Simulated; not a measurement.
# Co3NiZr2, r2SCAN: a self-consistent calculation at fixed positions

Program: an electronic-structure code (development build), plane waves with its own PAW datasets. The cell is a crystal's, with a point defect. It was generated, and needn't be a real material.

## Input

Lengths are in Å, energies in eV and positions fractional. Keys for the starting density, mixing and convergence are left out.

```yaml
crystal:
  lattice:
    - [-0.10175, 3.610936, 3.424397]
    - [3.409837, -0.023105, 3.345752]
    - [3.354247, 3.476701, 0.032484]
  atoms:
    - { symbol: Co, position: [0.654449, 0.626972, 0.619196] }
    - { symbol: Co, position: [0.12985, 0.596618, 0.610708] }
    - { symbol: Ni, position: [0.645206, 0.572162, 0.116237] }
    - { symbol: Co, position: [0.60794, 0.170038, 0.581964] }
    - { symbol: Zr, position: [0.962964, 0.980882, 0.097518] }
    - { symbol: Zr, position: [0.325436, 0.221807, 0.182511] }
kpoints:
  mp_grid: { grid: [5, 5, 5], shift: [0.5, 0.5, 0.5] }
magnetization:
  spin_polarized: false
scf:
  occupations: { method: fermi_dirac, width: 0.0178 }
  lower_state_search: "off"
hamiltonian:
  pseudopotentials: { kind: paw }
  xc: r2scan
basis:
  ecutwfc: 500
```

## Result

- Free energy: -29628.8814 eV per cell, -4938.1469 eV per atom (its zero depends on the PAW datasets)
- Energy extrapolated to zero smearing: -29628.8778 eV per cell
- Valence electrons: 93
- k-points at the start of the run: 63
- Spin: not polarised

Electrons near each atom are the smooth valence density's integral over a sphere (radii in Å: Co 1.39, Ni 1.38, Zr 1.40). The spheres may overlap, only waves up to 11 Å⁻¹ are summed, and the values aren't ionic charges.

| Atom | Electrons |
|---|---|
| Co 1 | 17.23 |
| Co 2 | 17.09 |
| Ni 3 | 18.36 |
| Co 4 | 17.38 |
| Zr 5 | 10.45 |
| Zr 6 | 10.24 |

Long-wave Fourier components of the smooth valence density, as its integral over the cell times exp(-iG·r), in electrons:

| h k l | d, Å | Re | Im |
|---|---|---|---|
| 1 0 0 | 4.102 | -14.8 | 17.4 |
| 0 1 0 | 3.979 | -19.3 | 5.78 |
| 1 1 1 | 3.948 | -6.02 | -22.3 |
| 0 0 1 | 3.900 | -12.8 | 4.12 |
| 1 0 1 | 3.551 | 2.78 | -0.22 |
| 0 1 1 | 3.430 | -1.01 | -6.74 |
| 1 1 0 | 3.367 | 0.57 | 3.52 |
| 1 -1 0 | 2.524 | 8.96 | -11.8 |
| 2 1 1 | 2.483 | 10.3 | 3.73 |
| 1 0 -1 | 2.418 | 4.46 | -0.87 |
| 1 1 2 | 2.414 | 4.85 | 4.04 |
| 0 1 -1 | 2.406 | 8.52 | 4.78 |
| 1 2 1 | 2.388 | 6.66 | 15.8 |
| 2 0 1 | 2.174 | 15.4 | 18.2 |

This state isn't known to be the ground state.
